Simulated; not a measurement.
# BH4, r2SCAN: a self-consistent calculation at fixed positions

Program: an electronic-structure code (development build), plane waves with its own PAW datasets. The system is an isolated atom, molecule or cluster in a periodic box.

## Input

Lengths are in Å, energies in eV and positions fractional. Keys for the starting density, mixing and convergence are left out.

```yaml
crystal:
  lattice:
    - [11.443526, 0.0, 0.0]
    - [0.0, 11.62673, 0.0]
    - [0.0, 0.0, 11.406592]
  atoms:
    - { symbol: B, position: [0.478821091, 0.500440955, 0.479469046] }
    - { symbol: H, position: [0.44986229, 0.575312254, 0.432883872] }
    - { symbol: H, position: [0.431486753, 0.424687746, 0.448464349] }
    - { symbol: H, position: [0.460535278, 0.510801927, 0.567116128] }
    - { symbol: H, position: [0.568513247, 0.488187209, 0.466132648] }
kpoints:
  mp_grid: { grid: [1, 1, 1], shift: [0.0, 0.0, 0.0] }
magnetization:
  spin_polarized: false
scf:
  occupations: { method: fermi_dirac }
  lower_state_search: "off"
hamiltonian:
  pseudopotentials: { kind: paw }
  xc: r2scan
basis:
  ecutwfc: 500
```

## Result

- Free energy: -214.9752 eV per cell, -42.9950 eV per atom (its zero depends on the PAW datasets)
- Energy extrapolated to zero smearing: -214.8460 eV per cell
- Valence electrons: 7
- k-points at the start of the run: 1
- Spin: not polarised

Electrons near each atom are the smooth valence density's integral over a sphere (radii in Å: B 1.15, H 0.66). The spheres may overlap, only waves up to 11 Å⁻¹ are summed, and the values aren't ionic charges.

| Atom | Electrons |
|---|---|
| B 1 | 4.14 |
| H 2 | 0.83 |
| H 3 | 0.80 |
| H 4 | 0.88 |
| H 5 | 0.86 |

Long-wave Fourier components of the smooth valence density, as its integral over the cell times exp(-iG·r), in electrons:

| h k l | d, Å | Re | Im |
|---|---|---|---|
| 0 1 0 | 11.627 | -6.52 | 0.01 |
| 1 0 0 | 11.444 | -6.46 | -0.91 |
| 0 0 1 | 11.407 | -6.47 | -0.87 |
| 1 1 0 | 8.156 | 6.03 | 0.78 |
| 1 -1 0 | 8.156 | 6.02 | 0.83 |
| 0 1 1 | 8.142 | 6.04 | 0.78 |
| 0 1 -1 | 8.142 | 6.04 | -0.76 |
| 1 0 1 | 8.079 | 5.87 | 1.61 |
| 1 0 -1 | 8.079 | 6.07 | 0.03 |
| 1 1 1 | 6.634 | -5.51 | -1.41 |
| 1 1 -1 | 6.634 | -5.64 | -0.02 |
| 1 -1 1 | 6.634 | -5.50 | -1.43 |
| 1 -1 -1 | 6.634 | -5.65 | -0.03 |
| 0 2 0 | 5.813 | 5.29 | -0.01 |

This state isn't known to be the ground state.
